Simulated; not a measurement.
# PbGeS4Te2, r2SCAN: a self-consistent calculation at fixed positions

Program: an electronic-structure code (development build), plane waves with its own PAW datasets. The cell is a known structure type with other elements put in, at an estimated volume. It was generated, and needn't be a real material.

## Input

Lengths are in Å, energies in eV and positions fractional. Keys for the starting density, mixing and convergence are left out.

```yaml
crystal:
  lattice:
    - [-3.522381, 3.522381, 4.190901]
    - [3.522381, -3.522381, 4.190901]
    - [3.522381, 3.522381, -4.190901]
  atoms:
    - { symbol: Pb, position: [0.0, 0.0, 0.0] }
    - { symbol: Ge, position: [0.5, 0.5, 0.0] }
    - { symbol: S, position: [0.4654, 0.4654, 0.606] }
    - { symbol: S, position: [0.5346, 0.1406, 0.0] }
    - { symbol: S, position: [0.8594, 0.8594, 0.394] }
    - { symbol: S, position: [0.1406, 0.5346, 0.0] }
    - { symbol: Te, position: [0.75, 0.25, 0.5] }
    - { symbol: Te, position: [0.25, 0.75, 0.5] }
kpoints:
  mp_grid: { grid: [4, 4, 4], shift: [0.5, 0.5, 0.5] }
magnetization:
  spin_polarized: false
scf:
  occupations: { method: fermi_dirac, width: 0.0149 }
  lower_state_search: "off"
hamiltonian:
  pseudopotentials: { kind: paw }
  xc: r2scan
basis:
  ecutwfc: 500
```

## Result

- Free energy: -33835.6744 eV per cell, -4229.4593 eV per atom (its zero depends on the PAW datasets)
- Energy extrapolated to zero smearing: -33835.6728 eV per cell
- Valence electrons: 84
- k-points at the start of the run: 11
- Spin: not polarised

Electrons near each atom are the smooth valence density's integral over a sphere (radii in Å: Pb 1.40, Ge 1.40, S 1.32, Te 1.40). The spheres may overlap, only waves up to 11 Å⁻¹ are summed, and the values aren't ionic charges.

| Atom | Electrons |
|---|---|
| Pb 1 | 11.69 |
| Ge 2 | 12.93 |
| S 3 | 5.29 |
| S 4 | 5.29 |
| S 5 | 5.29 |
| S 6 | 5.29 |
| Te 7 | 13.99 |
| Te 8 | 13.99 |

Long-wave Fourier components of the smooth valence density, as its integral over the cell times exp(-iG·r), in electrons:

| h k l | d, Å | Re | Im |
|---|---|---|---|
| 0 1 -1 | 5.393 | -4.28 | 0.00 |
| 0 1 0 | 5.393 | -4.28 | 0.00 |
| 1 0 0 | 5.393 | -4.28 | 0.00 |
| 1 0 -1 | 5.393 | -4.28 | 0.00 |
| 0 0 1 | 4.981 | -1.33 | 0.00 |
| 1 -1 0 | 4.981 | -1.33 | 0.00 |
| 1 1 -1 | 4.191 | -9.64 | 0.00 |
| 1 -1 1 | 3.522 | 29.8 | 0.00 |
| 1 -1 -1 | 3.522 | 29.8 | 0.00 |
| 0 2 -1 | 3.207 | 36.8 | -9.21 |
| 1 1 0 | 3.207 | 36.8 | 9.21 |
| 1 1 -2 | 3.207 | 36.8 | 9.21 |
| 2 0 -1 | 3.207 | 36.8 | -9.21 |
| 0 1 1 | 2.949 | -0.89 | -5.08 |

This state isn't known to be the ground state.
